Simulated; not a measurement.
# O10Er4Cr2, PBE: a self-consistent calculation at fixed positions

Program: an electronic-structure code (development build), plane waves with its own PAW datasets. The cell is a known structure type with other elements put in, at an estimated volume. It was generated, and needn't be a real material.

## Input

Lengths are in Å, energies in eV and positions fractional. Keys for the starting density, mixing and convergence are left out.

```yaml
crystal:
  lattice:
    - [0.0, 5.368557, 0.0]
    - [6.661404, -2.684278, 0.0]
    - [2.890242, 0.0, -6.106078]
  atoms:
    - { symbol: O, position: [0.0894, 0.7046, 0.7757] }
    - { symbol: O, position: [0.3848, 0.2954, 0.2243] }
    - { symbol: O, position: [0.9106, 0.2954, 0.2243] }
    - { symbol: O, position: [0.6152, 0.7046, 0.7757] }
    - { symbol: Er, position: [0.1438, 0.2876, 0.8854] }
    - { symbol: Er, position: [0.8562, 0.7124, 0.1146] }
    - { symbol: Er, position: [0.5203, 0.0406, 0.7308] }
    - { symbol: Er, position: [0.4797, 0.9594, 0.2692] }
    - { symbol: Cr, position: [0.8298, 0.6596, 0.6615] }
    - { symbol: Cr, position: [0.1702, 0.3404, 0.3385] }
    - { symbol: O, position: [0.254, 0.0, 0.0] }
    - { symbol: O, position: [0.746, 0.0, 0.0] }
    - { symbol: O, position: [0.0911, 0.1822, 0.5934] }
    - { symbol: O, position: [0.9089, 0.8178, 0.4066] }
    - { symbol: O, position: [0.7039, 0.4078, 0.7013] }
    - { symbol: O, position: [0.2961, 0.5922, 0.2987] }
kpoints:
  mp_grid: { grid: [4, 3, 3], shift: [0.5, 0.5, 0.0] }
magnetization:
  spin_polarized: false
scf:
  occupations: { method: methfessel_paxton, width: 0.0244 }
  lower_state_search: "off"
hamiltonian:
  pseudopotentials: { kind: paw }
  xc: pbe
basis:
  ecutwfc: 420
```

## Result

- Free energy: -60786.5023 eV per cell, -3799.1564 eV per atom (its zero depends on the PAW datasets)
- Energy extrapolated to zero smearing: -60786.5023 eV per cell
- Valence electrons: 176
- k-points at the start of the run: 18
- Spin: not polarised

Electrons near each atom are the smooth valence density's integral over a sphere (radii in Å: O 0.95, Er 1.40, Cr 1.40). The spheres may overlap, only waves up to 11 Å⁻¹ are summed, and the values aren't ionic charges.

| Atom | Electrons |
|---|---|
| O 1 | 5.82 |
| O 2 | 5.82 |
| O 3 | 5.82 |
| O 4 | 5.82 |
| Er 5 | 20.10 |
| Er 6 | 20.10 |
| Er 7 | 20.17 |
| Er 8 | 20.17 |
| Cr 9 | 18.12 |
| Cr 10 | 18.12 |
| O 11 | 5.78 |
| O 12 | 5.78 |
| O 13 | 5.83 |
| O 14 | 5.83 |
| O 15 | 5.83 |
| O 16 | 5.83 |

Long-wave Fourier components of the smooth valence density, as its integral over the cell times exp(-iG·r), in electrons:

| h k l | d, Å | Re | Im |
|---|---|---|---|
| 0 0 1 | 6.106 | 13.9 | 0.00 |
| 0 1 0 | 6.021 | 15.6 | 0.00 |
| 0 1 1 | 5.668 | 12.0 | 0.00 |
| 1 0 0 | 4.903 | 4.38 | 0.00 |
| 1 -1 0 | 4.903 | 4.38 | 0.00 |
| 1 0 1 | 4.197 | -2.49 | 0.00 |
| 1 -1 -1 | 4.197 | -2.49 | 0.00 |
| 0 1 -1 | 3.588 | -1.01 | 0.00 |
| 1 0 -1 | 3.534 | 17.3 | 0.00 |
| 1 -1 1 | 3.534 | 17.3 | 0.00 |
| 0 1 2 | 3.365 | 23.6 | 0.00 |
| 1 1 1 | 3.358 | -0.14 | 0.00 |
| 1 -2 -1 | 3.358 | -0.14 | 0.00 |
| 0 2 1 | 3.322 | 18.2 | 0.00 |

This state isn't known to be the ground state.
